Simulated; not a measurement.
# Pb2Ni2O6, PBE: a self-consistent calculation at fixed positions

Program: an electronic-structure code (development build), plane waves with its own PAW datasets. The cell is a known structure type with other elements put in, at an estimated volume. It was generated, and needn't be a real material.

## Input

Lengths are in Å, energies in eV and positions fractional. Keys for the starting density, mixing and convergence are left out.

```yaml
crystal:
  lattice:
    - [5.469385, 0.0, 0.0]
    - [-2.734692, 4.736633, 0.0]
    - [-2.734692, 1.578878, 4.536063]
  atoms:
    - { symbol: Pb, position: [0.0, 0.0, 0.0] }
    - { symbol: Pb, position: [0.5, 0.5, 0.5] }
    - { symbol: Ni, position: [0.22067, 0.77933, 0.66201] }
    - { symbol: Ni, position: [0.72067, 0.27933, 0.16201] }
    - { symbol: O, position: [0.40026, 0.06504, 0.85768] }
    - { symbol: O, position: [0.93496, 0.47754, 0.85768] }
    - { symbol: O, position: [0.52246, 0.59974, 0.85768] }
    - { symbol: O, position: [0.43496, 0.09974, 0.35768] }
    - { symbol: O, position: [0.02246, 0.56504, 0.35768] }
    - { symbol: O, position: [0.90026, 0.97754, 0.35768] }
kpoints:
  mp_grid: { grid: [4, 4, 4], shift: [0.0, 0.0, 0.0] }
magnetization:
  spin_polarized: false
scf:
  occupations: { method: fermi_dirac, width: 0.0167 }
  lower_state_search: "off"
hamiltonian:
  pseudopotentials: { kind: paw }
  xc: pbe
basis:
  ecutwfc: 420
```

## Result

- Free energy: -38889.0683 eV per cell, -3888.9068 eV per atom (its zero depends on the PAW datasets)
- Energy extrapolated to zero smearing: -38889.0636 eV per cell
- Valence electrons: 100
- k-points at the start of the run: 13
- Spin: not polarised

Electrons near each atom are the smooth valence density's integral over a sphere (radii in Å: Pb 1.40, Ni 1.38, O 0.95). The spheres may overlap, only waves up to 11 Å⁻¹ are summed, and the values aren't ionic charges.

| Atom | Electrons |
|---|---|
| Pb 1 | 11.98 |
| Pb 2 | 11.98 |
| Ni 3 | 18.24 |
| Ni 4 | 18.24 |
| O 5 | 5.61 |
| O 6 | 5.61 |
| O 7 | 5.61 |
| O 8 | 5.61 |
| O 9 | 5.61 |
| O 10 | 5.61 |

Long-wave Fourier components of the smooth valence density, as its integral over the cell times exp(-iG·r), in electrons:

| h k l | d, Å | Re | Im |
|---|---|---|---|
| 0 1 1 | 3.887 | -15.2 | -17.3 |
| 1 0 -1 | 3.887 | -15.2 | 17.3 |
| 1 -1 0 | 3.887 | -15.2 | -17.3 |
| 0 1 -1 | 2.763 | 28.4 | -11.4 |
| 1 0 1 | 2.763 | 28.4 | 11.4 |
| 1 -1 -2 | 2.763 | 28.4 | -11.4 |
| 1 -2 -1 | 2.735 | 29.9 | 0.00 |
| 1 1 0 | 2.735 | 29.9 | 0.00 |
| 2 -1 -1 | 2.735 | 29.9 | 0.00 |
| 1 -2 0 | 2.342 | 8.15 | -6.50 |
| 1 1 1 | 2.342 | 8.15 | -6.50 |
| 1 1 -1 | 2.342 | -8.15 | -6.50 |
| 1 -2 -2 | 2.342 | -8.15 | -6.50 |
| 2 -1 0 | 2.342 | -8.15 | 6.50 |

This state isn't known to be the ground state.
